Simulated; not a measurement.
# In4Nd, HSE06: a self-consistent calculation at fixed positions

Program: an electronic-structure code (development build), plane waves with its own PAW datasets. The cell is a known structure type with other elements put in, at an estimated volume. It was generated, and needn't be a real material.

## Input

Lengths are in Å, energies in eV and positions fractional. Keys for the starting density, mixing and convergence are left out.

```yaml
crystal:
  lattice:
    - [0.0, 4.924092, 0.0]
    - [4.924092, 0.0, 0.0]
    - [2.462046, 2.462046, -5.968718]
  atoms:
    - { symbol: In, position: [0.75, 0.25, 0.5] }
    - { symbol: In, position: [0.25, 0.75, 0.5] }
    - { symbol: In, position: [0.38, 0.38, 0.24] }
    - { symbol: In, position: [0.62, 0.62, 0.76] }
    - { symbol: Nd, position: [0.0, 0.0, 0.0] }
kpoints:
  mp_grid: { grid: [2, 2, 2], shift: [0, 0, 0] }
magnetization:
  spin_polarized: false
scf:
  occupations: { method: fermi_dirac }
hamiltonian:
  pseudopotentials: { kind: paw }
  xc: hse06
basis:
  ecutwfc: 420
```

## Result

The hybrid ran on the mesh above. Its free energy and density were then corrected to a 4×4×3 mesh, by adding the change that a PBE run showed between the two meshes.

- Free energy: -29738.2674 eV per cell, -5947.6535 eV per atom (its zero depends on the PAW datasets)
- Valence electrons: 66
- Spin: not polarised

Electrons near each atom are the smooth valence density's integral over a sphere (radii in Å: In 1.40, Nd 1.40). The spheres may overlap, only waves up to 11 Å⁻¹ are summed, and the values aren't ionic charges.

| Atom | Electrons |
|---|---|
| In 1 | 11.47 |
| In 2 | 11.47 |
| In 3 | 11.54 |
| In 4 | 11.54 |
| Nd 5 | 11.45 |

Long-wave Fourier components of the smooth valence density, as its integral over the cell times exp(-iG·r), in electrons:

| h k l | d, Å | Re | Im |
|---|---|---|---|
| 0 0 1 | 5.969 | -9.70 | 0.00 |
| 0 1 0 | 4.552 | -5.05 | 0.00 |
| 0 1 1 | 4.552 | -5.03 | 0.00 |
| 1 0 0 | 4.552 | -5.04 | 0.00 |
| 1 0 1 | 4.552 | -5.04 | 0.00 |
| 1 1 1 | 3.482 | 7.68 | 0.00 |
| 1 -1 0 | 3.482 | 7.71 | 0.00 |
| 0 1 2 | 3.095 | 16.7 | 0.00 |
| 0 1 -1 | 3.095 | 16.8 | 0.00 |
| 1 0 2 | 3.095 | 16.8 | 0.00 |
| 1 0 -1 | 3.095 | 16.7 | 0.00 |
| 1 1 0 | 3.007 | 22.7 | 0.00 |
| 1 1 2 | 3.007 | 22.7 | 0.00 |
| 1 -1 1 | 3.007 | 22.7 | 0.00 |

A later search on this cell and these settings reached a lower state, so the state above isn't the ground state.
